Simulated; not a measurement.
# Zr2H2Br2, PBE: a self-consistent calculation at fixed positions

Program: an electronic-structure code (development build), plane waves with its own PAW datasets. The cell is a known structure type with other elements put in, at an estimated volume. It was generated, and needn't be a real material.

## Input

Lengths are in Å, energies in eV and positions fractional. Keys for the starting density, mixing and convergence are left out.

```yaml
crystal:
  lattice:
    - [4.085284, 0.0, 0.0]
    - [0.0, 3.554277, 0.0]
    - [0.0, 0.0, 8.636069]
  atoms:
    - { symbol: Zr, position: [0.0, 0.5, 0.095] }
    - { symbol: Zr, position: [0.5, 0.0, 0.905] }
    - { symbol: H, position: [0.0, 0.0, 0.965] }
    - { symbol: H, position: [0.5, 0.5, 0.035] }
    - { symbol: Br, position: [0.0, 0.0, 0.35] }
    - { symbol: Br, position: [0.5, 0.5, 0.65] }
kpoints:
  mp_grid: { grid: [5, 5, 2], shift: [0.0, 0.0, 0.0] }
magnetization:
  spin_polarized: false
scf:
  occupations: { method: gaussian, width: 0.0103 }
  lower_state_search: "off"
hamiltonian:
  pseudopotentials: { kind: paw }
  xc: pbe
basis:
  ecutwfc: 420
```

## Result

- Free energy: -13969.7897 eV per cell, -2328.2983 eV per atom (its zero depends on the PAW datasets)
- Energy extrapolated to zero smearing: -13969.7895 eV per cell
- Valence electrons: 40
- k-points at the start of the run: 18
- Spin: not polarised

Electrons near each atom are the smooth valence density's integral over a sphere (radii in Å: Zr 1.40, H 0.66, Br 1.40). The spheres may overlap, only waves up to 11 Å⁻¹ are summed, and the values aren't ionic charges.

| Atom | Electrons |
|---|---|
| Zr 1 | 10.01 |
| Zr 2 | 10.01 |
| H 3 | 0.71 |
| H 4 | 0.71 |
| Br 5 | 6.06 |
| Br 6 | 6.06 |

Long-wave Fourier components of the smooth valence density, as its integral over the cell times exp(-iG·r), in electrons:

| h k l | d, Å | Re | Im |
|---|---|---|---|
| 0 0 1 | 8.636 | 12.3 | 0.00 |
| 0 0 2 | 4.318 | 4.86 | 0.00 |
| 1 0 1 | 3.693 | 0.00 | -14.1 |
| 1 0 -1 | 3.693 | 0.00 | 14.1 |
| 0 1 1 | 3.287 | 0.00 | 1.98 |
| 0 1 -1 | 3.287 | 0.00 | -1.98 |
| 1 0 2 | 2.968 | 0.00 | -5.01 |
| 1 0 -2 | 2.968 | 0.00 | 5.01 |
| 0 0 3 | 2.879 | 3.98 | 0.00 |
| 0 1 2 | 2.744 | 0.00 | 14.8 |
| 0 1 -2 | 2.744 | 0.00 | -14.8 |
| 1 1 0 | 2.682 | -4.59 | 0.00 |
| 1 -1 0 | 2.682 | -4.59 | 0.00 |
| 1 1 1 | 2.561 | -9.08 | 0.00 |

This state isn't known to be the ground state.
